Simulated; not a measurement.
# Rh3Te2O8H, r2SCAN: a self-consistent calculation at fixed positions

Program: an electronic-structure code (development build), plane waves with its own PAW datasets. The cell is a known structure type with other elements put in, at an estimated volume. It was generated, and needn't be a real material.

## Input

Lengths are in Å, energies in eV and positions fractional. Keys for the starting density, mixing and convergence are left out.

```yaml
crystal:
  lattice:
    - [4.759931, 2.789676, 0.0]
    - [4.759931, -2.789676, 0.0]
    - [2.820016, 0.0, -6.824964]
  atoms:
    - { symbol: Rh, position: [0.0, 0.0, 0.0] }
    - { symbol: Rh, position: [0.19761, 0.19761, 0.39275] }
    - { symbol: Rh, position: [0.80239, 0.80239, 0.60725] }
    - { symbol: Te, position: [0.42686, 0.42686, 0.76527] }
    - { symbol: Te, position: [0.57314, 0.57314, 0.23473] }
    - { symbol: O, position: [0.6978, 0.27512, 0.30896] }
    - { symbol: O, position: [0.72488, 0.3022, 0.69104] }
    - { symbol: O, position: [0.3022, 0.72488, 0.69104] }
    - { symbol: O, position: [0.27512, 0.6978, 0.30896] }
    - { symbol: O, position: [0.3905, 0.3905, 0.9789] }
    - { symbol: O, position: [0.6095, 0.6095, 0.0211] }
    - { symbol: O, position: [0.28748, 0.28748, 0.7374] }
    - { symbol: O, position: [0.71252, 0.71252, 0.2626] }
    - { symbol: H, position: [0.5, 0.5, 0.0] }
kpoints:
  mp_grid: { grid: [4, 4, 3], shift: [0.5, 0.5, 0.5] }
magnetization:
  spin_polarized: false
scf:
  occupations: { method: cold, width: 0.2705 }
  lower_state_search: "off"
hamiltonian:
  pseudopotentials: { kind: paw }
  xc: r2scan
basis:
  ecutwfc: 500
```

## Result

- Free energy: -37727.2192 eV per cell, -2694.8014 eV per atom (its zero depends on the PAW datasets)
- Energy extrapolated to zero smearing: -37727.1968 eV per cell
- Valence electrons: 132
- k-points at the start of the run: 16
- Spin: not polarised

Electrons near each atom are the smooth valence density's integral over a sphere (radii in Å: Rh 1.40, Te 1.40, O 0.95, H 0.66). The spheres may overlap, only waves up to 11 Å⁻¹ are summed, and the values aren't ionic charges.

| Atom | Electrons |
|---|---|
| Rh 1 | 15.55 |
| Rh 2 | 15.55 |
| Rh 3 | 15.55 |
| Te 4 | 22.35 |
| Te 5 | 22.35 |
| O 6 | 6.52 |
| O 7 | 6.52 |
| O 8 | 6.52 |
| O 9 | 6.52 |
| O 10 | 6.50 |
| O 11 | 6.50 |
| O 12 | 6.53 |
| O 13 | 6.53 |
| H 14 | 1.10 |

Long-wave Fourier components of the smooth valence density, as its integral over the cell times exp(-iG·r), in electrons:

| h k l | d, Å | Re | Im |
|---|---|---|---|
| 0 0 1 | 6.825 | -3.06 | 0.00 |
| 0 1 0 | 4.712 | -15.8 | 0.00 |
| 1 0 0 | 4.712 | -15.8 | 0.00 |
| 1 1 1 | 4.579 | -4.43 | 0.00 |
| 1 1 0 | 4.399 | 20.7 | 0.00 |
| 0 1 1 | 4.312 | 3.21 | 0.00 |
| 1 0 1 | 4.312 | 3.21 | 0.00 |
| 0 1 -1 | 3.553 | -7.36 | 0.00 |
| 1 0 -1 | 3.553 | -7.36 | 0.00 |
| 0 0 2 | 3.413 | -17.2 | 0.00 |
| 1 1 2 | 3.397 | -0.81 | 0.00 |
| 1 1 -1 | 3.185 | 48.8 | 0.00 |
| 0 1 2 | 3.079 | 49.1 | 0.00 |
| 1 0 2 | 3.079 | 49.1 | 0.00 |

This state isn't known to be the ground state.
